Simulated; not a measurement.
# Cu2Al2Br8, a composed functional: a self-consistent calculation at fixed positions

Program: an electronic-structure code (development build), plane waves with its own PAW datasets. The cell is strained, with displaced atoms. It was generated, and needn't be a real material.

## Input

Lengths are in Å, energies in eV and positions fractional. Keys for the starting density, mixing and convergence are left out.

```yaml
crystal:
  lattice:
    - [5.602372, 0.177231, -0.093978]
    - [0.177231, 5.469223, -0.049055]
    - [-0.173864, -0.090754, 10.30358]
  atoms:
    - { symbol: Cu, position: [0.504307, 0.492665, 0.498901] }
    - { symbol: Cu, position: [0.497352, 0.51124, 0.002273] }
    - { symbol: Al, position: [0.49463, 0.993213, 0.245377] }
    - { symbol: Al, position: [0.99775, 0.50042, 0.748235] }
    - { symbol: Br, position: [0.740572, 0.227916, 0.379751] }
    - { symbol: Br, position: [0.226341, 0.253608, 0.632474] }
    - { symbol: Br, position: [0.273931, 0.780372, 0.370723] }
    - { symbol: Br, position: [0.770446, 0.738212, 0.623526] }
    - { symbol: Br, position: [0.731897, 0.779222, 0.133332] }
    - { symbol: Br, position: [0.22607, 0.759147, 0.873085] }
    - { symbol: Br, position: [0.250981, 0.230121, 0.12477] }
    - { symbol: Br, position: [0.770286, 0.253758, 0.873037] }
kpoints:
  mp_grid: { grid: [3, 4, 2], shift: [0.0, 0.5, 0.5] }
magnetization:
  spin_polarized: false
scf:
  occupations: { method: methfessel_paxton, width: 0.1055 }
  lower_state_search: "off"
hamiltonian:
  pseudopotentials: { kind: paw }
  xc:
    exchange: { pbe: { weight: 1.0, kappa: 0.974, mu: 0.1379 } }
    correlation: pbe
basis:
  ecutwfc: 420
```

## Result

- Free energy: -36152.9805 eV per cell, -3012.7484 eV per atom (its zero depends on the PAW datasets)
- Energy extrapolated to zero smearing: -36152.9805 eV per cell
- Valence electrons: 100
- k-points at the start of the run: 12
- Spin: not polarised

Electrons near each atom are the smooth valence density's integral over a sphere (radii in Å: Cu 1.40, Al 1.40, Br 1.40). The spheres may overlap, only waves up to 11 Å⁻¹ are summed, and the values aren't ionic charges.

| Atom | Electrons |
|---|---|
| Cu 1 | 18.66 |
| Cu 2 | 18.55 |
| Al 3 | 3.02 |
| Al 4 | 2.79 |
| Br 5 | 6.22 |
| Br 6 | 6.23 |
| Br 7 | 6.24 |
| Br 8 | 6.25 |
| Br 9 | 6.30 |
| Br 10 | 6.18 |
| Br 11 | 6.22 |
| Br 12 | 6.16 |

Long-wave Fourier components of the smooth valence density, as the integral over the cell of the density times exp(-iG·r), in electrons:

| h k l | d, Å | Re | Im |
|---|---|---|---|
| 0 0 1 | 10.298 | -0.15 | -0.32 |
| 1 0 0 | 5.591 | -33.6 | 0.20 |
| 0 1 0 | 5.460 | -31.5 | 0.35 |
| 0 0 2 | 5.149 | 29.8 | -0.32 |
| 1 0 -1 | 4.983 | 0.17 | -8.07 |
| 0 1 -1 | 4.857 | -0.13 | 6.88 |
| 1 0 1 | 4.848 | 0.35 | 5.06 |
| 0 1 1 | 4.792 | 1.03 | -3.23 |
| 1 1 0 | 4.037 | 30.0 | -2.03 |
| 1 0 -2 | 3.851 | -31.7 | 0.79 |
| 1 1 -1 | 3.805 | 0.39 | -0.92 |
| 1 -1 0 | 3.788 | 29.6 | 0.50 |
| 0 1 -2 | 3.777 | -31.7 | -0.87 |
| 1 0 2 | 3.727 | -31.6 | 0.55 |

This state isn't known to be the ground state.
